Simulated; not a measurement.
# F5CdPd, LDA with spin-orbit coupling: a self-consistent calculation at fixed positions

Program: an electronic-structure code (development build), plane waves with its own PAW datasets. The cell is a crystal's, with a point defect. It was generated, and needn't be a real material.

## Input

Lengths are in Å, energies in eV and positions fractional. Keys for the starting density, mixing and convergence are left out.

```yaml
crystal:
  lattice:
    - [5.201485, 0.024883, 0.020316]
    - [-2.579194, 4.519287, 0.016221]
    - [-2.574377, 1.526896, 4.918644]
  atoms:
    - { symbol: F, position: [0.262691, 0.084848, 0.744462] }
    - { symbol: F, position: [0.911044, 0.4086, 0.741956] }
    - { symbol: F, position: [0.725861, 0.884656, 0.238967] }
    - { symbol: F, position: [0.114062, 0.589515, 0.292688] }
    - { symbol: F, position: [0.381634, 0.265238, 0.198146] }
    - { symbol: Cd, position: [0.51305, 0.508604, 0.476864] }
    - { symbol: Pd, position: [0.009554, 0.005725, 0.007141], spin: 1, spin_axis: [-0.44711, 0.26519, 0.85426] }
kpoints:
  mp_grid: { grid: [4, 4, 4], shift: [0.5, 0.0, 0.0] }
magnetization:
  noncollinear: true
  spin_orbit: true
scf:
  occupations: { method: fermi_dirac }
hamiltonian:
  pseudopotentials: { kind: paw_fr }
  xc: lda
basis:
  ecutwfc: 420
```

## Result

- Free energy: -18930.2723 eV per cell, -2704.3246 eV per atom (its zero depends on the PAW datasets)
- Energy extrapolated to zero smearing: -18930.2240 eV per cell
- Valence electrons: 73
- k-points at the start of the run: 64
- Spin: spinor wavefunctions
- Total spin moment of the cell: about (-0.6, 0.7, -0.2) μB

Electrons near each atom are the smooth valence density's integral over a sphere (radii in Å: F 0.96, Cd 1.40, Pd 1.40). The spheres may overlap, only waves up to 11 Å⁻¹ are summed, and the values aren't ionic charges. The spin moments are the program's own, under a smooth weight round each atom that overlaps its neighbours', so an atom can show some of a neighbour's spin and they needn't add up to the total.

| Atom | Electrons | Spin moment (x, y, z), μB |
|---|---|---|
| F 1 | 6.58 | -0.03, 0.04, -0.01 |
| F 2 | 6.61 | -0.03, 0.03, -0.01 |
| F 3 | 6.67 | -0.04, 0.04, -0.01 |
| F 4 | 6.62 | -0.02, 0.03, -0.01 |
| F 5 | 6.67 | -0.13, 0.13, -0.05 |
| Cd 6 | 19.02 | -0.01, 0.01, 0.00 |
| Pd 7 | 17.01 | -0.38, 0.39, -0.15 |

Long-wave Fourier components of the smooth valence density, as its integral over the cell times exp(-iG·r), in electrons:

| h k l | d, Å | Re | Im |
|---|---|---|---|
| 0 0 1 | 4.920 | -1.55 | -8.99 |
| 1 0 0 | 4.346 | 2.09 | -4.70 |
| 0 1 0 | 4.318 | -3.05 | -5.04 |
| 1 -1 -1 | 4.297 | -5.98 | 7.36 |
| 0 1 1 | 3.882 | 37.9 | -0.82 |
| 1 -1 0 | 3.839 | 26.8 | -4.15 |
| 1 0 -1 | 3.839 | 24.0 | -8.83 |
| 1 0 1 | 2.878 | 22.3 | 4.59 |
| 1 -1 -2 | 2.850 | 26.9 | 4.15 |
| 0 1 -1 | 2.845 | 18.2 | -5.36 |
| 1 1 0 | 2.623 | 9.03 | 0.78 |
| 1 -2 -1 | 2.602 | 9.39 | 3.95 |
| 2 -1 -1 | 2.601 | 11.2 | -7.65 |
| 0 1 2 | 2.486 | -5.82 | -2.55 |

This state isn't known to be the ground state.
